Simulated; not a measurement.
# SbNiTb, r2SCAN: a self-consistent calculation at fixed positions

Program: an electronic-structure code (development build), plane waves with its own PAW datasets. The cell matches entry 1537829 of the Crystallography Open Database, at 1.048 times its volume per atom.

## Input

Lengths are in Å, energies in eV and positions fractional. Keys for the starting density, mixing and convergence are left out.

```yaml
crystal:
  lattice:
    - [0.0, 3.213613, 3.213613]
    - [3.213613, 0.0, 3.213613]
    - [3.213613, 3.213613, 0.0]
  atoms:
    - { symbol: Sb, position: [0.0, 0.0, 0.0] }
    - { symbol: Ni, position: [0.25, 0.25, 0.25] }
    - { symbol: Tb, position: [0.5, 0.5, 0.5] }
kpoints:
  mp_grid: { grid: [5, 5, 5], shift: [0.0, 0.0, 0.0] }
magnetization:
  spin_polarized: false
scf:
  occupations: { method: fermi_dirac }
  lower_state_search: standard
hamiltonian:
  pseudopotentials: { kind: paw }
  xc: r2scan
basis:
  ecutwfc: 500
```

## Result

- Free energy: -22298.4526 eV per cell, -7432.8175 eV per atom (its zero depends on the PAW datasets)
- Energy extrapolated to zero smearing: -22298.4090 eV per cell
- Valence electrons: 52
- k-points at the start of the run: 63 (the crystal's symmetry wasn't imposed)
- Spin: not polarised

Electrons near each atom are the smooth valence density's integral over a sphere (radii in Å: Sb 1.40, Ni 1.38, Tb 1.40). The spheres may overlap, only waves up to 11 Å⁻¹ are summed, and the values aren't ionic charges.

| Atom | Electrons |
|---|---|
| Sb 1 | 13.23 |
| Ni 2 | 17.67 |
| Tb 3 | 16.85 |

Long-wave Fourier components of the smooth valence density, as its integral over the cell times exp(-iG·r), in electrons:

| h k l | d, Å | Re | Im |
|---|---|---|---|
| 0 0 1 | 3.711 | -2.94 | -15.0 |
| 0 1 0 | 3.711 | -2.94 | -15.0 |
| 1 0 0 | 3.711 | -2.94 | -15.0 |
| 1 1 1 | 3.711 | -2.94 | 15.0 |
| 0 1 1 | 3.214 | 7.45 | 0.00 |
| 1 0 1 | 3.214 | 7.45 | 0.00 |
| 1 1 0 | 3.214 | 7.45 | 0.00 |
| 0 1 -1 | 2.272 | 27.3 | 0.00 |
| 1 0 -1 | 2.272 | 27.3 | 0.00 |
| 1 1 2 | 2.272 | 27.3 | 0.00 |
| 1 2 1 | 2.272 | 27.3 | 0.00 |
| 1 -1 0 | 2.272 | 27.3 | 0.00 |
| 2 1 1 | 2.272 | 27.3 | 0.00 |
| 0 1 2 | 1.938 | -1.75 | 10.1 |

This state isn't known to be the ground state.
